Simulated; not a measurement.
# KNbO3, B3LYP: a self-consistent calculation at fixed positions

Program: an electronic-structure code (development build), plane waves with its own PAW datasets. The cell is strained, with displaced atoms. It was generated, and needn't be a real material.

## Input

Lengths are in Å, energies in eV and positions fractional. Keys for the starting density, mixing and convergence are left out.

```yaml
crystal:
  lattice:
    - [4.012952, -0.07494, -0.097059]
    - [-0.073875, 3.991281, 0.118365]
    - [-0.1034, 0.119343, 3.947866]
  atoms:
    - { symbol: K, position: [0.851075, 0.005202, 0.886853] }
    - { symbol: Nb, position: [0.384019, 0.514861, 0.400101] }
    - { symbol: O, position: [0.363604, 0.995552, 0.390903] }
    - { symbol: O, position: [0.389484, 0.471031, 0.911542] }
    - { symbol: O, position: [0.876783, 0.510842, 0.408899] }
kpoints:
  mp_grid: { grid: [3, 3, 3], shift: [0, 0, 0] }
magnetization:
  spin_polarized: false
scf:
  occupations: { method: fermi_dirac }
hamiltonian:
  pseudopotentials: { kind: paw }
  xc: b3lyp
basis:
  ecutwfc: 420
```

## Result

The hybrid ran on the mesh above. Its free energy and density were then corrected to a 5×5×5 mesh, by adding the change that a BLYP run showed between the two meshes.

- Free energy: -7821.3391 eV per cell, -1564.2678 eV per atom (its zero depends on the PAW datasets)
- Valence electrons: 40
- k-points at the start of the run: 14
- Spin: not polarised

Electrons near each atom are the smooth valence density's integral over a sphere (radii in Å: K 1.40, Nb 1.40, O 0.95). The spheres may overlap, only waves up to 11 Å⁻¹ are summed, and the values aren't ionic charges.

| Atom | Electrons |
|---|---|
| K 1 | 7.95 |
| Nb 2 | 11.88 |
| O 3 | 5.81 |
| O 4 | 5.82 |
| O 5 | 5.80 |

Long-wave Fourier components of the smooth valence density, as the integral over the cell of the density times exp(-iG·r), in electrons:

| h k l | d, Å | Re | Im |
|---|---|---|---|
| 1 0 0 | 4.007 | -6.24 | -4.15 |
| 0 1 0 | 3.984 | -7.18 | 0.15 |
| 0 0 1 | 3.939 | -5.97 | -4.18 |
| 0 1 1 | 2.887 | 6.43 | 2.48 |
| 1 0 -1 | 2.880 | 6.58 | 0.95 |
| 1 -1 0 | 2.876 | 4.90 | 4.18 |
| 1 1 0 | 2.777 | 4.51 | 4.40 |
| 1 0 1 | 2.743 | -1.26 | 6.45 |
| 0 1 -1 | 2.723 | 3.87 | -5.41 |
| 1 -1 -1 | 2.413 | 10.3 | 1.45 |
| 1 1 1 | 2.277 | -0.04 | 9.87 |
| 1 1 -1 | 2.262 | 9.41 | 3.00 |
| 1 -1 1 | 2.242 | 1.54 | 9.19 |
| 2 0 0 | 2.004 | -0.27 | 15.7 |

This state isn't known to be the ground state.
